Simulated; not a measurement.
# Nb4VSr2O9, a composed functional +U: a self-consistent calculation at fixed positions

Program: an electronic-structure code (development build), plane waves with its own PAW datasets. The cell is a crystal's, with a point defect. It was generated, and needn't be a real material.

## Input

Lengths are in Å, energies in eV and positions fractional. Keys for the starting density, mixing and convergence are left out.

```yaml
crystal:
  lattice:
    - [4.228269, -0.081947, 0.013654]
    - [-0.081947, 4.158867, -0.103789]
    - [0.039714, -0.301875, 12.075416]
  atoms:
    - { symbol: Nb, position: [0.017077, 0.534048, 0.501867] }
    - { symbol: Nb, position: [0.498778, 0.000429, 0.52101] }
    - { symbol: Nb, position: [0.502008, 0.461441, 0.340331] }
    - { symbol: Nb, position: [0.51748, 0.498667, 0.659866] }
    - { symbol: V, position: [0.485339, 0.531268, 0.005548] }
    - { symbol: Sr, position: [0.024106, 0.973053, 0.169994] }
    - { symbol: Sr, position: [0.001755, 0.991646, 0.826442] }
    - { symbol: O, position: [0.014139, 0.00057, 0.499009] }
    - { symbol: O, position: [0.956919, 0.481977, 0.313598] }
    - { symbol: O, position: [0.47795, 0.035673, 0.327054] }
    - { symbol: O, position: [0.020599, 0.523079, 0.65551] }
    - { symbol: O, position: [0.468164, 0.945417, 0.682193] }
    - { symbol: O, position: [0.539322, 0.488971, 0.157873] }
    - { symbol: O, position: [0.483653, 0.529865, 0.861082] }
    - { symbol: O, position: [0.007445, 0.516033, 0.99163] }
    - { symbol: O, position: [0.551724, 0.060572, 0.003194] }
kpoints:
  mp_grid: { grid: [4, 4, 2], shift: [0.5, 0.5, 0.5] }
magnetization:
  spin_polarized: true
scf:
  occupations: { method: fermi_dirac, width: 0.1101 }
hamiltonian:
  pseudopotentials: { kind: paw }
  xc:
    exchange: { pbe: { weight: 1.0, kappa: 0.829, mu: 0.137 } }
    correlation: { pbe: 1.0 }
  hubbard:
    projectors: all-electron-ortho-atomic
    sites: [{ species: V, l: d, u: 3.34, j: 0.43 }]
basis:
  ecutwfc: 420
```

## Result

- Free energy: -32920.1277 eV per cell, -2057.5080 eV per atom (its zero depends on the PAW datasets)
- Energy extrapolated to zero smearing: -32920.0299 eV per cell
- Valence electrons: 139
- k-points at the start of the run: 16
- Spin: collinear
- Total spin moment of the cell: about 0.9 μB

Electrons near each atom are the smooth valence density's integral over a sphere (radii in Å: Nb 1.40, V 1.40, Sr 1.40, O 0.95). The spheres may overlap, only waves up to 11 Å⁻¹ are summed, and the values aren't ionic charges. The spin moments are the program's own, from other spheres that don't overlap.

| Atom | Electrons | Spin moment, μB |
|---|---|---|
| Nb 1 | 12.17 | 0.00 |
| Nb 2 | 11.92 | 0.00 |
| Nb 3 | 12.07 | 0.00 |
| Nb 4 | 11.92 | 0.00 |
| V 5 | 13.11 | 0.67 |
| Sr 6 | 7.97 | 0.00 |
| Sr 7 | 7.96 | 0.00 |
| O 8 | 5.80 | 0.00 |
| O 9 | 5.70 | 0.00 |
| O 10 | 5.79 | 0.00 |
| O 11 | 5.83 | 0.00 |
| O 12 | 5.82 | 0.00 |
| O 13 | 5.65 | -0.02 |
| O 14 | 5.67 | -0.03 |
| O 15 | 5.57 | -0.03 |
| O 16 | 5.58 | -0.04 |

Eigenvalues of the Hubbard occupation matrices (spin up; spin down):

- V 5 3d: 0.24 0.26 0.31 0.37 0.91; 0.12 0.20 0.21 0.27 0.33

Long-wave Fourier components of the smooth valence density, as its integral over the cell times exp(-iG·r), in electrons:

| h k l | d, Å | Re | Im |
|---|---|---|---|
| 0 0 1 | 12.064 | -14.3 | 0.77 |
| 0 0 2 | 6.032 | 15.8 | -4.04 |
| 1 0 0 | 4.226 | -20.5 | -1.18 |
| 0 1 0 | 4.153 | -20.7 | 2.93 |
| 0 0 3 | 4.021 | 12.9 | 6.60 |
| 1 0 1 | 3.994 | -3.23 | 1.35 |
| 0 1 -1 | 3.988 | 0.59 | -1.25 |
| 1 0 -1 | 3.982 | -7.56 | 2.38 |
| 0 1 1 | 3.868 | -11.2 | 2.16 |
| 0 1 -2 | 3.503 | -6.06 | 2.36 |
| 1 0 2 | 3.469 | 0.08 | 0.52 |
| 1 0 -2 | 3.453 | 0.18 | -2.09 |
| 0 1 2 | 3.344 | 2.26 | 1.32 |
| 1 -1 0 | 3.021 | 3.24 | -5.56 |

This state isn't known to be the ground state.
